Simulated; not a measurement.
# Cl6PdRb2, r2SCAN: a self-consistent calculation at fixed positions

Program: an electronic-structure code (development build), plane waves with its own PAW datasets. The cell is a known structure type with other elements put in, at an estimated volume. It was generated, and needn't be a real material.

## Input

Lengths are in Å, energies in eV and positions fractional. Keys for the starting density, mixing and convergence are left out.

```yaml
crystal:
  lattice:
    - [0.0, 5.042562, 5.042562]
    - [5.042562, 0.0, 5.042562]
    - [5.042562, 5.042562, 0.0]
  atoms:
    - { symbol: Cl, position: [0.762, 0.238, 0.238] }
    - { symbol: Cl, position: [0.238, 0.762, 0.238] }
    - { symbol: Cl, position: [0.238, 0.762, 0.762] }
    - { symbol: Cl, position: [0.762, 0.238, 0.762] }
    - { symbol: Cl, position: [0.238, 0.238, 0.762] }
    - { symbol: Cl, position: [0.762, 0.762, 0.238] }
    - { symbol: Pd, position: [0.0, 0.0, 0.0] }
    - { symbol: Rb, position: [0.25, 0.25, 0.25] }
    - { symbol: Rb, position: [0.75, 0.75, 0.75] }
kpoints:
  mp_grid: { grid: [3, 3, 3], shift: [0.0, 0.0, 0.0] }
magnetization:
  spin_polarized: false
scf:
  occupations: { method: fermi_dirac }
  lower_state_search: "off"
hamiltonian:
  pseudopotentials: { kind: paw }
  xc: r2scan
basis:
  ecutwfc: 500
```

## Result

- Free energy: -20055.5419 eV per cell, -2228.3935 eV per atom (its zero depends on the PAW datasets)
- Energy extrapolated to zero smearing: -20055.5410 eV per cell
- Valence electrons: 78
- k-points at the start of the run: 4
- Spin: not polarised

Electrons near each atom are the smooth valence density's integral over a sphere (radii in Å: Cl 1.28, Pd 1.40, Rb 1.40). The spheres may overlap, only waves up to 11 Å⁻¹ are summed, and the values aren't ionic charges.

| Atom | Electrons |
|---|---|
| Cl 1 | 6.16 |
| Cl 2 | 6.16 |
| Cl 3 | 6.16 |
| Cl 4 | 6.16 |
| Cl 5 | 6.16 |
| Cl 6 | 6.16 |
| Pd 7 | 17.21 |
| Rb 8 | 7.44 |
| Rb 9 | 7.44 |

Long-wave Fourier components of the smooth valence density, as its integral over the cell times exp(-iG·r), in electrons:

| h k l | d, Å | Re | Im |
|---|---|---|---|
| 0 1 0 | 5.823 | 18.3 | 0.00 |
| 1 0 0 | 5.823 | 18.3 | 0.00 |
| 0 0 1 | 5.823 | 18.3 | 0.00 |
| 1 1 1 | 5.823 | 18.3 | 0.00 |
| 0 1 1 | 5.043 | 13.1 | 0.00 |
| 1 0 1 | 5.043 | 13.1 | 0.00 |
| 1 1 0 | 5.043 | 13.1 | 0.00 |
| 1 -1 0 | 3.566 | 14.4 | 0.00 |
| 1 2 1 | 3.566 | 14.4 | 0.00 |
| 2 1 1 | 3.566 | 14.4 | 0.00 |
| 0 1 -1 | 3.566 | 14.4 | 0.00 |
| 1 0 -1 | 3.566 | 14.4 | 0.00 |
| 1 1 2 | 3.566 | 14.4 | 0.00 |
| 0 2 1 | 3.041 | 11.0 | 0.00 |

This state isn't known to be the ground state.
